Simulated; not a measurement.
# Y2Ge2Al2, a composed functional: a self-consistent calculation at fixed positions

Program: an electronic-structure code (development build), plane waves with its own PAW datasets. The cell is strained, with displaced atoms. It was generated, and needn't be a real material.

## Input

Lengths are in Å, energies in eV and positions fractional. Keys for the starting density, mixing and convergence are left out.

```yaml
crystal:
  lattice:
    - [4.089905, -0.066362, -0.0827]
    - [2.130477, -5.369272, -0.014423]
    - [0.117701, 0.029737, -5.846136]
  atoms:
    - { symbol: "Y", position: [0.272712, 0.397235, 0.779279] }
    - { symbol: "Y", position: [0.691177, 0.618883, 0.247962] }
    - { symbol: Ge, position: [0.574441, 0.81094, 0.747601] }
    - { symbol: Ge, position: [0.367139, 0.192912, 0.261256] }
    - { symbol: Al, position: [0.987357, 0.013855, 0.009447] }
    - { symbol: Al, position: [0.038047, 0.972037, 0.499613] }
kpoints:
  mp_grid: { grid: [5, 4, 3], shift: [0.0, 0.0, 0.0] }
magnetization:
  spin_polarized: false
scf:
  occupations: { method: tetrahedron }
  lower_state_search: "off"
hamiltonian:
  pseudopotentials: { kind: paw }
  xc: { exchange: rpw86, correlation: pbe }
basis:
  ecutwfc: 420
```

## Result

- Free energy: -17526.5171 eV per cell, -2921.0862 eV per atom (its zero depends on the PAW datasets)
- Valence electrons: 56
- k-points at the start of the run: 31
- Spin: not polarised

Electrons near each atom are the smooth valence density's integral over a sphere (radii in Å: Y 1.40, Ge 1.40, Al 1.40). The spheres may overlap, only waves up to 11 Å⁻¹ are summed, and the values aren't ionic charges.

| Atom | Electrons |
|---|---|
| Y 1 | 8.88 |
| Y 2 | 8.91 |
| Ge 3 | 13.11 |
| Ge 4 | 13.10 |
| Al 5 | 2.10 |
| Al 6 | 2.14 |

Long-wave Fourier components of the smooth valence density, as its integral over the cell times exp(-iG·r), in electrons:

| h k l | d, Å | Re | Im |
|---|---|---|---|
| 0 0 1 | 5.842 | 0.64 | -0.25 |
| 0 1 0 | 5.334 | -0.32 | 0.71 |
| 0 1 -1 | 3.961 | 10.5 | -0.28 |
| 0 1 1 | 3.917 | -13.3 | -0.60 |
| 1 1 0 | 3.858 | -22.0 | -3.69 |
| 1 0 0 | 3.775 | -18.3 | -3.74 |
| 1 1 1 | 3.271 | 0.51 | 1.89 |
| 1 0 1 | 3.232 | -0.86 | -1.32 |
| 1 1 -1 | 3.170 | -0.17 | -0.45 |
| 1 0 -1 | 3.112 | 2.01 | 0.80 |
| 0 0 2 | 2.921 | -27.9 | 2.71 |
| 1 2 0 | 2.727 | 12.2 | 0.62 |
| 0 2 0 | 2.667 | -11.3 | 0.21 |
| 1 -1 0 | 2.640 | 12.4 | 2.09 |

This state isn't known to be the ground state.
